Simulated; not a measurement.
# Zr2Co8Ge2, r2SCAN: a self-consistent calculation at fixed positions

Program: an electronic-structure code (development build), plane waves with its own PAW datasets. The cell is a known structure type with other elements put in, at an estimated volume. It was generated, and needn't be a real material.

## Input

Lengths are in Å, energies in eV and positions fractional. Keys for the starting density, mixing and convergence are left out.

```yaml
crystal:
  lattice:
    - [0.0, 5.205757, 0.0]
    - [5.205757, 0.0, 0.0]
    - [2.602879, 2.602879, -5.643315]
  atoms:
    - { symbol: Zr, position: [0.5, 0.5, 0.0] }
    - { symbol: Zr, position: [0.25, 0.75, 0.5] }
    - { symbol: Co, position: [0.2548, 0.3486, 0.8356] }
    - { symbol: Co, position: [0.0986, 0.1596, 0.3356] }
    - { symbol: Co, position: [0.9096, 0.8158, 0.8356] }
    - { symbol: Co, position: [0.5658, 0.5048, 0.3356] }
    - { symbol: Co, position: [0.4952, 0.9014, 0.6644] }
    - { symbol: Co, position: [0.6514, 0.0904, 0.1644] }
    - { symbol: Co, position: [0.8404, 0.4342, 0.6644] }
    - { symbol: Co, position: [0.1842, 0.7452, 0.1644] }
    - { symbol: Ge, position: [0.0, 0.0, 0.0] }
    - { symbol: Ge, position: [0.75, 0.25, 0.5] }
kpoints:
  mp_grid: { grid: [4, 4, 3], shift: [0.5, 0.5, 0.0] }
magnetization:
  spin_polarized: false
scf:
  occupations: { method: fermi_dirac, width: 0.0196 }
  lower_state_search: "off"
hamiltonian:
  pseudopotentials: { kind: paw }
  xc: r2scan
basis:
  ecutwfc: 500
```

## Result

- Free energy: -58027.4780 eV per cell, -4835.6232 eV per atom (its zero depends on the PAW datasets)
- Energy extrapolated to zero smearing: -58027.4713 eV per cell
- Valence electrons: 188
- k-points at the start of the run: 24
- Spin: not polarised

Electrons near each atom are the smooth valence density's integral over a sphere (radii in Å: Zr 1.40, Co 1.39, Ge 1.40). The spheres may overlap, only waves up to 11 Å⁻¹ are summed, and the values aren't ionic charges.

| Atom | Electrons |
|---|---|
| Zr 1 | 11.06 |
| Zr 2 | 11.06 |
| Co 3 | 17.43 |
| Co 4 | 17.43 |
| Co 5 | 17.43 |
| Co 6 | 17.43 |
| Co 7 | 17.43 |
| Co 8 | 17.43 |
| Co 9 | 17.43 |
| Co 10 | 17.43 |
| Ge 11 | 15.82 |
| Ge 12 | 15.82 |

Long-wave Fourier components of the smooth valence density, as its integral over the cell times exp(-iG·r), in electrons:

| h k l | d, Å | Re | Im |
|---|---|---|---|
| 0 1 0 | 4.727 | 4.07 | -4.07 |
| 0 1 1 | 4.727 | 4.07 | 4.07 |
| 1 0 1 | 4.727 | 4.07 | -4.07 |
| 1 0 0 | 4.727 | 4.07 | 4.07 |
| 1 1 2 | 3.083 | 29.5 | 0.00 |
| 1 1 0 | 3.083 | 29.5 | 0.00 |
| 1 -1 1 | 3.083 | 29.5 | 0.00 |
| 1 -1 -1 | 3.083 | 29.5 | 0.00 |
| 0 1 2 | 3.049 | 18.5 | -18.5 |
| 0 1 -1 | 3.049 | 18.5 | 18.5 |
| 1 0 2 | 3.049 | 18.5 | 18.5 |
| 1 0 -1 | 3.049 | 18.5 | -18.5 |
| 0 0 2 | 2.822 | -16.6 | 0.00 |
| 0 2 1 | 2.603 | -44.2 | 0.00 |

This state isn't known to be the ground state.
